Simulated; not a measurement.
# Eu2P2, r2SCAN: a self-consistent calculation at fixed positions

Program: an electronic-structure code (development build), plane waves with its own PAW datasets. The cell is a known structure type with other elements put in, at an estimated volume. It was generated, and needn't be a real material.

## Input

Lengths are in Å, energies in eV and positions fractional. Keys for the starting density, mixing and convergence are left out.

```yaml
crystal:
  lattice:
    - [5.70903594, 2.85451797, 2.85451797]
    - [2.85451797, 5.70903594, 2.85451797]
    - [2.85451797, 2.85451797, 5.70903594]
  atoms:
    - { symbol: Eu, position: [0.0, 0.0, 0.0], spin: 6.0 }
    - { symbol: Eu, position: [0.5, 0.5, 0.5], spin: -6.0 }
    - { symbol: P, position: [0.25, 0.25, 0.25] }
    - { symbol: P, position: [0.75, 0.75, 0.75] }
kpoints:
  mp_grid: { grid: [5, 5, 5], shift: [0.5, 0.5, 0.5] }
magnetization:
  spin_polarized: true
scf:
  occupations: { method: fermi_dirac }
hamiltonian:
  pseudopotentials: { kind: paw }
  xc: r2scan
basis:
  ecutwfc: 500
```

## Result

- Free energy: -19083.8427 eV per cell, -4770.9607 eV per atom (its zero depends on the PAW datasets)
- Energy extrapolated to zero smearing: -19083.7407 eV per cell
- Valence electrons: 44
- k-points at the start of the run: 19
- Spin: collinear
- Total spin moment of the cell: about 0.0 μB

Electrons near each atom are the smooth valence density's integral over a sphere (radii in Å: Eu 1.40, P 1.39). The spheres may overlap, only waves up to 11 Å⁻¹ are summed, and the values aren't ionic charges. The spin moments are the program's own, from other spheres that don't overlap.

| Atom | Electrons | Spin moment, μB |
|---|---|---|
| Eu 1 | 14.81 | 6.45 |
| Eu 2 | 14.81 | -6.45 |
| P 3 | 4.61 | 0.00 |
| P 4 | 4.61 | 0.00 |

Long-wave Fourier components of the smooth valence density, as its integral over the cell times exp(-iG·r), in electrons:

| h k l | d, Å | Re | Im |
|---|---|---|---|
| 2 2 2 | 3.296 | 16.4 | 0.00 |
| 0 1 1 | 3.296 | 16.4 | 0.00 |
| 1 0 1 | 3.296 | 16.4 | 0.00 |
| 1 1 0 | 3.296 | 16.4 | 0.00 |
| 1 1 2 | 2.854 | 21.7 | 0.00 |
| 1 2 1 | 2.854 | 21.7 | 0.00 |
| 2 1 1 | 2.854 | 21.7 | 0.00 |
| 2 3 3 | 2.018 | 12.6 | 0.00 |
| 0 1 -1 | 2.018 | 12.6 | 0.00 |
| 1 0 -1 | 2.018 | 12.6 | 0.00 |
| 1 -1 0 | 2.018 | 12.6 | 0.00 |
| 3 2 3 | 2.018 | 12.6 | 0.00 |
| 3 3 2 | 2.018 | 12.6 | 0.00 |
| 1 2 3 | 1.721 | 9.15 | 0.00 |

This state isn't known to be the ground state.
